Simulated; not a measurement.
# Pt2Tm2, PBE: a self-consistent calculation at fixed positions

Program: an electronic-structure code (development build), plane waves with its own PAW datasets. The cell is a known structure type with other elements put in, then strained and with its atoms displaced. It was generated, and needn't be a real material.

## Input

Lengths are in Å, energies in eV and positions fractional. Keys for the starting density, mixing and convergence are left out.

```yaml
crystal:
  lattice:
    - [4.09104, -0.033084, 0.059813]
    - [-2.074172, 3.52682, -0.047325]
    - [0.079342, -0.02668, 5.395235]
  atoms:
    - { symbol: Pt, position: [0.004374, 0.983058, 0.026026] }
    - { symbol: Pt, position: [0.042127, 0.977005, 0.511339] }
    - { symbol: Tm, position: [0.309875, 0.648902, 0.228004] }
    - { symbol: Tm, position: [0.667672, 0.333914, 0.744745] }
kpoints:
  mp_grid: { grid: [5, 5, 4], shift: [0.5, 0.0, 0.5] }
magnetization:
  spin_polarized: true
scf:
  occupations: { method: cold, width: 0.0132 }
hamiltonian:
  pseudopotentials: { kind: paw }
  xc: pbe
basis:
  ecutwfc: 420
```

## Result

- Free energy: -50871.3741 eV per cell, -12717.8435 eV per atom (its zero depends on the PAW datasets)
- Energy extrapolated to zero smearing: -50871.3742 eV per cell
- Valence electrons: 82
- k-points at the start of the run: 50
- Spin: collinear
- Total spin moment of the cell: about 0.0 μB

Electrons near each atom are the smooth valence density's integral over a sphere (radii in Å: Pt 1.40, Tm 1.40). The spheres may overlap, only waves up to 11 Å⁻¹ are summed, and the values aren't ionic charges. The spin moments are the program's own, from other spheres that don't overlap.

| Atom | Electrons | Spin moment, μB |
|---|---|---|
| Pt 1 | 17.42 | 0.01 |
| Pt 2 | 17.37 | 0.00 |
| Tm 3 | 21.31 | 1.47 |
| Tm 4 | 21.22 | -1.47 |

Long-wave Fourier components of the smooth valence density, as its integral over the cell times exp(-iG·r), in electrons:

| h k l | d, Å | Re | Im |
|---|---|---|---|
| 0 0 1 | 5.393 | 1.92 | -1.22 |
| 1 -1 0 | 3.558 | 6.06 | -6.98 |
| 0 1 0 | 3.510 | 5.81 | 2.10 |
| 1 0 0 | 3.509 | 9.57 | -4.65 |
| 1 -1 1 | 3.012 | 26.8 | 4.54 |
| 1 0 1 | 2.969 | -28.1 | -2.97 |
| 0 1 -1 | 2.955 | -27.1 | 1.41 |
| 1 -1 -1 | 2.930 | -26.7 | 5.76 |
| 0 1 1 | 2.929 | 24.8 | 2.10 |
| 1 0 -1 | 2.914 | 27.3 | 3.07 |
| 0 0 2 | 2.697 | -10.0 | -9.56 |
| 1 -1 2 | 2.181 | 27.7 | -4.34 |
| 1 0 2 | 2.159 | 21.5 | -3.40 |
| 0 1 -2 | 2.148 | 24.7 | 3.73 |

This state isn't known to be the ground state. An open f shell has many self-consistent states, and a run often ends in a higher one.
